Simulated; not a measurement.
# S4Br4Sb4, a composed functional: a self-consistent calculation at fixed positions

Program: an electronic-structure code (development build), plane waves with its own PAW datasets. The cell is a known structure type with other elements put in, at an estimated volume, with no exact symmetry. It was generated, and needn't be a real material.

## Input

Lengths are in Å, energies in eV and positions fractional. Keys for the starting density, mixing and convergence are left out.

```yaml
crystal:
  lattice:
    - [8.29601435, 0.00040373, -0.00046769]
    - [0.00047769, 9.80545053, -0.00195072]
    - [-0.00022485, -0.00079448, 3.99493465]
  atoms:
    - { symbol: S, position: [0.832686, 0.101602, 0.282497] }
    - { symbol: S, position: [0.18145, 0.938672, 0.754777] }
    - { symbol: S, position: [0.331173, 0.412249, 0.235808] }
    - { symbol: S, position: [0.685076, 0.594048, 0.726006] }
    - { symbol: Br, position: [0.501344, 0.839215, 0.211047] }
    - { symbol: Br, position: [0.484066, 0.176186, 0.722839] }
    - { symbol: Br, position: [0.02571, 0.643826, 0.288597] }
    - { symbol: Br, position: [0.992782, 0.346003, 0.731173] }
    - { symbol: Sb, position: [0.106626, 0.134278, 0.290488] }
    - { symbol: Sb, position: [0.861623, 0.843414, 0.778479] }
    - { symbol: Sb, position: [0.632592, 0.325699, 0.279454] }
    - { symbol: Sb, position: [0.383722, 0.666175, 0.768024] }
kpoints:
  mp_grid: { grid: [2, 2, 5], shift: [0.0, 0.5, 0.0] }
magnetization:
  spin_polarized: false
scf:
  occupations: { method: fermi_dirac }
  lower_state_search: "off"
hamiltonian:
  pseudopotentials: { kind: paw }
  xc: { exchange: { rpw86: 0.69, rpbe: 0.31 }, correlation: pbe }
basis:
  ecutwfc: 420
```

## Result

- Free energy: -40977.1668 eV per cell, -3414.7639 eV per atom (its zero depends on the PAW datasets)
- Energy extrapolated to zero smearing: -40977.1551 eV per cell
- Valence electrons: 112
- k-points at the start of the run: 10
- Spin: not polarised

Electrons near each atom are the smooth valence density's integral over a sphere (radii in Å: S 1.32, Br 1.40, Sb 1.40). The spheres may overlap, only waves up to 11 Å⁻¹ are summed, and the values aren't ionic charges.

| Atom | Electrons |
|---|---|
| S 1 | 5.36 |
| S 2 | 5.16 |
| S 3 | 5.11 |
| S 4 | 5.16 |
| Br 5 | 6.07 |
| Br 6 | 6.07 |
| Br 7 | 5.94 |
| Br 8 | 6.01 |
| Sb 9 | 12.96 |
| Sb 10 | 12.66 |
| Sb 11 | 12.80 |
| Sb 12 | 12.79 |

Long-wave Fourier components of the smooth valence density, as its integral over the cell times exp(-iG·r), in electrons:

| h k l | d, Å | Re | Im |
|---|---|---|---|
| 0 1 0 | 9.805 | 2.42 | -0.76 |
| 1 0 0 | 8.296 | 0.34 | 1.62 |
| 1 1 0 | 6.334 | 16.9 | -2.38 |
| 1 -1 0 | 6.333 | 13.9 | 1.28 |
| 0 2 0 | 4.903 | -18.4 | -2.49 |
| 1 2 0 | 4.221 | -9.39 | -7.41 |
| 1 -2 0 | 4.221 | 22.9 | -2.39 |
| 2 0 0 | 4.148 | 8.62 | 0.79 |
| 0 0 1 | 3.995 | -3.62 | 0.45 |
| 2 1 0 | 3.820 | -26.0 | -3.09 |
| 2 -1 0 | 3.820 | 25.6 | 0.83 |
| 0 1 -1 | 3.700 | 27.8 | 8.14 |
| 0 1 1 | 3.699 | -27.2 | 6.02 |
| 1 0 -1 | 3.599 | -2.28 | 1.44 |

This state isn't known to be the ground state.
